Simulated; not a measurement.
# Br2Ti, r2SCAN: a self-consistent calculation at fixed positions

Program: an electronic-structure code (development build), plane waves with its own PAW datasets. The cell is strained, with displaced atoms. It was generated, and needn't be a real material.

## Input

Lengths are in Å, energies in eV and positions fractional. Keys for the starting density, mixing and convergence are left out.

```yaml
crystal:
  lattice:
    - [3.71838, -0.011575, 0.149212]
    - [-1.869214, 3.19773, -0.074707]
    - [0.266929, -0.000208, 6.713582]
  atoms:
    - { symbol: Br, position: [0.353808, 0.715677, 0.247266] }
    - { symbol: Br, position: [0.668671, 0.343944, 0.756385] }
    - { symbol: Ti, position: [0.98286, 0.022022, 0.997839] }
kpoints:
  mp_grid: { grid: [6, 6, 3], shift: [0.0, 0.0, 0.5] }
magnetization:
  spin_polarized: false
scf:
  occupations: { method: gaussian, width: 0.0138 }
  lower_state_search: "off"
hamiltonian:
  pseudopotentials: { kind: paw }
  xc: r2scan
basis:
  ecutwfc: 500
```

## Result

- Free energy: -8093.4457 eV per cell, -2697.8152 eV per atom (its zero depends on the PAW datasets)
- Energy extrapolated to zero smearing: -8093.4456 eV per cell
- Valence electrons: 26
- k-points at the start of the run: 56
- Spin: not polarised

Electrons near each atom are the smooth valence density's integral over a sphere (radii in Å: Br 1.40, Ti 1.40). The spheres may overlap, only waves up to 11 Å⁻¹ are summed, and the values aren't ionic charges.

| Atom | Electrons |
|---|---|
| Br 1 | 6.16 |
| Br 2 | 6.16 |
| Ti 3 | 10.68 |

Long-wave Fourier components of the smooth valence density, as its integral over the cell times exp(-iG·r), in electrons:

| h k l | d, Å | Re | Im |
|---|---|---|---|
| 0 0 1 | 6.697 | 10.9 | 0.14 |
| 0 0 2 | 3.349 | 1.00 | 0.38 |
| 1 -1 0 | 3.216 | 3.90 | 1.46 |
| 1 0 0 | 3.199 | 4.06 | 1.08 |
| 0 1 0 | 3.192 | 5.09 | -0.58 |
| 1 -1 1 | 2.981 | 11.5 | 2.36 |
| 1 0 1 | 2.967 | 2.39 | 1.30 |
| 0 1 1 | 2.882 | 11.7 | -1.80 |
| 0 1 -1 | 2.881 | 2.11 | -0.20 |
| 1 -1 -1 | 2.824 | 2.44 | 1.06 |
| 1 0 -1 | 2.812 | 10.9 | 0.42 |
| 1 -1 2 | 2.404 | 7.81 | 1.82 |
| 1 0 2 | 2.397 | 7.53 | 0.67 |
| 0 1 2 | 2.311 | 7.02 | -0.91 |

This state isn't known to be the ground state.
